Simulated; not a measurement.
# W2LiO8Ni, r2SCAN: a self-consistent calculation at fixed positions

Program: an electronic-structure code (development build), plane waves with its own PAW datasets. The cell is a crystal's, with a point defect. It was generated, and needn't be a real material.

## Input

Lengths are in Å, energies in eV and positions fractional. Keys for the starting density, mixing and convergence are left out.

```yaml
crystal:
  lattice:
    - [4.766836, -0.019359, 0.113862]
    - [-2.358503, 5.015165, -0.131183]
    - [0.263525, 2.082087, 5.230741]
  atoms:
    - { symbol: W, position: [0.27535, 0.533771, 0.664443] }
    - { symbol: W, position: [0.72725, 0.460913, 0.334021] }
    - { symbol: Li, position: [0.963451, 0.920175, 0.751051] }
    - { symbol: O, position: [0.965524, 0.245443, 0.917313] }
    - { symbol: O, position: [0.029291, 0.752556, 0.084347] }
    - { symbol: O, position: [0.520127, 0.749899, 0.810838] }
    - { symbol: O, position: [0.487462, 0.243315, 0.188895] }
    - { symbol: O, position: [0.554371, 0.726072, 0.323] }
    - { symbol: O, position: [0.445647, 0.278912, 0.675455] }
    - { symbol: O, position: [0.042729, 0.724607, 0.54604] }
    - { symbol: O, position: [0.956505, 0.27219, 0.451038] }
    - { symbol: Ni, position: [0.495348, 0.993497, 0.003689] }
kpoints:
  mp_grid: { grid: [4, 4, 4], shift: [0.5, 0.5, 0.0] }
magnetization:
  spin_polarized: false
scf:
  occupations: { method: gaussian, width: 0.1247 }
  lower_state_search: "off"
hamiltonian:
  pseudopotentials: { kind: paw }
  xc: r2scan
total_charge: 2
basis:
  ecutwfc: 500
```

## Result

- Free energy: -31411.3490 eV per cell, -2617.6124 eV per atom (its zero depends on the PAW datasets)
- Energy extrapolated to zero smearing: -31411.3177 eV per cell
- Valence electrons: 95
- k-points at the start of the run: 32
- Spin: not polarised

Electrons near each atom are the smooth valence density's integral over a sphere (radii in Å: W 1.40, Li 1.40, O 0.95, Ni 1.38). The spheres may overlap, only waves up to 11 Å⁻¹ are summed, and the values aren't ionic charges.

| Atom | Electrons |
|---|---|
| W 1 | 13.89 |
| W 2 | 13.91 |
| Li 3 | 3.71 |
| O 4 | 5.68 |
| O 5 | 5.75 |
| O 6 | 5.80 |
| O 7 | 5.74 |
| O 8 | 5.72 |
| O 9 | 5.79 |
| O 10 | 5.64 |
| O 11 | 5.62 |
| Ni 12 | 17.48 |

Long-wave Fourier components of the smooth valence density, as its integral over the cell times exp(-iG·r), in electrons:

| h k l | d, Å | Re | Im |
|---|---|---|---|
| 0 0 1 | 5.253 | 3.22 | 1.76 |
| 0 1 0 | 4.677 | -4.95 | 1.42 |
| 0 1 1 | 4.347 | 24.0 | 1.96 |
| 1 -1 0 | 4.283 | -14.6 | -0.31 |
| 1 0 0 | 4.197 | -15.5 | 0.52 |
| 1 0 1 | 3.708 | 2.62 | 1.93 |
| 1 -1 -1 | 3.492 | 4.04 | -3.01 |
| 1 -1 1 | 3.170 | -28.1 | 3.00 |
| 0 1 -1 | 3.002 | 24.6 | -0.35 |
| 1 0 -1 | 2.971 | -25.4 | -2.01 |
| 0 1 2 | 2.746 | 19.0 | -0.67 |
| 1 1 1 | 2.698 | -23.3 | 0.58 |
| 1 -2 -1 | 2.652 | -21.2 | -0.75 |
| 1 -2 0 | 2.638 | -7.76 | -0.93 |

This state isn't known to be the ground state.
